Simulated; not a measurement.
# Ho4Au8, r2SCAN: a self-consistent calculation at fixed positions

Program: an electronic-structure code (development build), plane waves with its own PAW datasets. The cell is strained, with displaced atoms. It was generated, and needn't be a real material.

## Input

Lengths are in Å, energies in eV and positions fractional. Keys for the starting density, mixing and convergence are left out.

```yaml
crystal:
  lattice:
    - [-1.86971, 1.796717, 4.321288]
    - [5.591522, 1.89378, 4.274131]
    - [1.966772, 5.576768, -4.358115]
  atoms:
    - { symbol: Ho, position: [0.021344, 0.981808, 0.029348] }
    - { symbol: Ho, position: [0.487493, 0.484819, 0.008347] }
    - { symbol: Ho, position: [0.506407, 0.009874, 0.481019] }
    - { symbol: Ho, position: [0.027955, 0.514514, 0.522517] }
    - { symbol: Au, position: [0.890268, 0.165512, 0.330766] }
    - { symbol: Au, position: [0.291467, 0.697004, 0.321333] }
    - { symbol: Au, position: [0.305804, 0.174025, 0.825735] }
    - { symbol: Au, position: [0.828494, 0.685344, 0.821181] }
    - { symbol: Au, position: [0.170812, 0.328188, 0.195799] }
    - { symbol: Au, position: [0.666225, 0.833447, 0.180724] }
    - { symbol: Au, position: [0.626108, 0.357131, 0.658089] }
    - { symbol: Au, position: [0.160907, 0.824393, 0.667868] }
kpoints:
  mp_grid: { grid: [4, 3, 3], shift: [0.5, 0.0, 0.0] }
magnetization:
  spin_polarized: false
scf:
  occupations: { method: fermi_dirac, width: 0.0261 }
hamiltonian:
  pseudopotentials: { kind: paw }
  xc: r2scan
basis:
  ecutwfc: 500
```

## Result

- Free energy: -150626.4707 eV per cell, -12552.2059 eV per atom (its zero depends on the PAW datasets)
- Energy extrapolated to zero smearing: -150626.3254 eV per cell
- Valence electrons: 236
- k-points at the start of the run: 18
- Spin: not polarised

Electrons near each atom are the smooth valence density's integral over a sphere (radii in Å: Ho 1.40, Au 1.40). The spheres may overlap, only waves up to 11 Å⁻¹ are summed, and the values aren't ionic charges.

| Atom | Electrons |
|---|---|
| Ho 1 | 19.13 |
| Ho 2 | 18.99 |
| Ho 3 | 19.11 |
| Ho 4 | 19.14 |
| Au 5 | 18.11 |
| Au 6 | 18.09 |
| Au 7 | 17.93 |
| Au 8 | 17.98 |
| Au 9 | 18.09 |
| Au 10 | 18.03 |
| Au 11 | 17.97 |
| Au 12 | 18.02 |

Long-wave Fourier components of the smooth valence density, as its integral over the cell times exp(-iG·r), in electrons:

| h k l | d, Å | Re | Im |
|---|---|---|---|
| 0 1 0 | 6.816 | 1.73 | 4.47 |
| 0 0 1 | 6.804 | -5.40 | -6.20 |
| 0 1 1 | 5.313 | -0.46 | -10.0 |
| 1 0 -1 | 4.586 | 0.41 | 5.73 |
| 1 1 0 | 4.516 | -0.56 | 6.92 |
| 1 0 0 | 4.443 | 6.41 | -14.0 |
| 0 1 -1 | 4.436 | 2.95 | 10.8 |
| 1 1 -1 | 4.318 | 17.4 | 0.12 |
| 1 -1 -1 | 3.440 | 4.54 | -5.19 |
| 0 2 0 | 3.408 | 0.28 | 7.45 |
| 0 0 2 | 3.402 | -4.48 | -6.74 |
| 1 0 -2 | 3.378 | -8.75 | 2.69 |
| 1 1 1 | 3.378 | 5.82 | -6.02 |
| 1 2 0 | 3.325 | -8.87 | -6.28 |

This state isn't known to be the ground state.
